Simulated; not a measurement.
# Tl4La4, r2SCAN: a self-consistent calculation at fixed positions

Program: an electronic-structure code (development build), plane waves with its own PAW datasets. The cell is strained, with displaced atoms. It was generated, and needn't be a real material.

## Input

Lengths are in Å, energies in eV and positions fractional. Keys for the starting density, mixing and convergence are left out.

```yaml
crystal:
  lattice:
    - [7.593383, 3.736399, -0.053114]
    - [-0.157568, 7.787933, -0.06678]
    - [-0.009862, -0.03339, 3.889958]
  atoms:
    - { symbol: Tl, position: [0.236221, 0.112421, 0.506396] }
    - { symbol: Tl, position: [0.232098, 0.656761, 0.484702] }
    - { symbol: Tl, position: [0.73839, 0.366489, 0.555638] }
    - { symbol: Tl, position: [0.79115, 0.874797, 0.523897] }
    - { symbol: La, position: [0.018757, 0.027781, 0.009372] }
    - { symbol: La, position: [0.000123, 0.512908, 0.963316] }
    - { symbol: La, position: [0.511356, 0.232916, 0.018892] }
    - { symbol: La, position: [0.522614, 0.740864, 0.981567] }
kpoints:
  mp_grid: { grid: [3, 3, 5], shift: [0.5, 0.0, 0.5] }
magnetization:
  spin_polarized: false
scf:
  occupations: { method: fermi_dirac, width: 0.1267 }
  lower_state_search: "off"
hamiltonian:
  pseudopotentials: { kind: paw }
  xc: r2scan
basis:
  ecutwfc: 500
```

## Result

- Free energy: -70896.3555 eV per cell, -8862.0444 eV per atom (its zero depends on the PAW datasets)
- Energy extrapolated to zero smearing: -70896.1961 eV per cell
- Valence electrons: 96
- k-points at the start of the run: 23
- Spin: not polarised

Electrons near each atom are the smooth valence density's integral over a sphere (radii in Å: Tl 1.40, La 1.40). The spheres may overlap, only waves up to 11 Å⁻¹ are summed, and the values aren't ionic charges.

| Atom | Electrons |
|---|---|
| Tl 1 | 11.52 |
| Tl 2 | 11.42 |
| Tl 3 | 11.49 |
| Tl 4 | 11.46 |
| La 5 | 8.33 |
| La 6 | 8.24 |
| La 7 | 8.21 |
| La 8 | 8.22 |

Long-wave Fourier components of the smooth valence density, as its integral over the cell times exp(-iG·r), in electrons:

| h k l | d, Å | Re | Im |
|---|---|---|---|
| 1 0 0 | 7.667 | 4.54 | 0.56 |
| 0 1 0 | 7.057 | 3.17 | 0.90 |
| 1 1 0 | 6.828 | 3.98 | -0.89 |
| 1 -1 0 | 4.355 | 0.15 | -4.61 |
| 2 1 0 | 4.194 | -4.35 | 1.43 |
| 1 2 0 | 3.891 | -12.0 | -1.90 |
| 0 0 1 | 3.889 | -11.9 | 4.84 |
| 2 0 0 | 3.834 | -11.2 | -4.16 |
| 0 2 0 | 3.529 | -2.91 | -3.57 |
| 1 0 -1 | 3.477 | 1.40 | 0.25 |
| 1 0 1 | 3.461 | -7.47 | 2.09 |
| 0 1 -1 | 3.425 | -2.61 | -0.03 |
| 2 2 0 | 3.414 | -3.85 | -2.32 |
| 1 1 -1 | 3.406 | -6.29 | -1.20 |

This state isn't known to be the ground state.
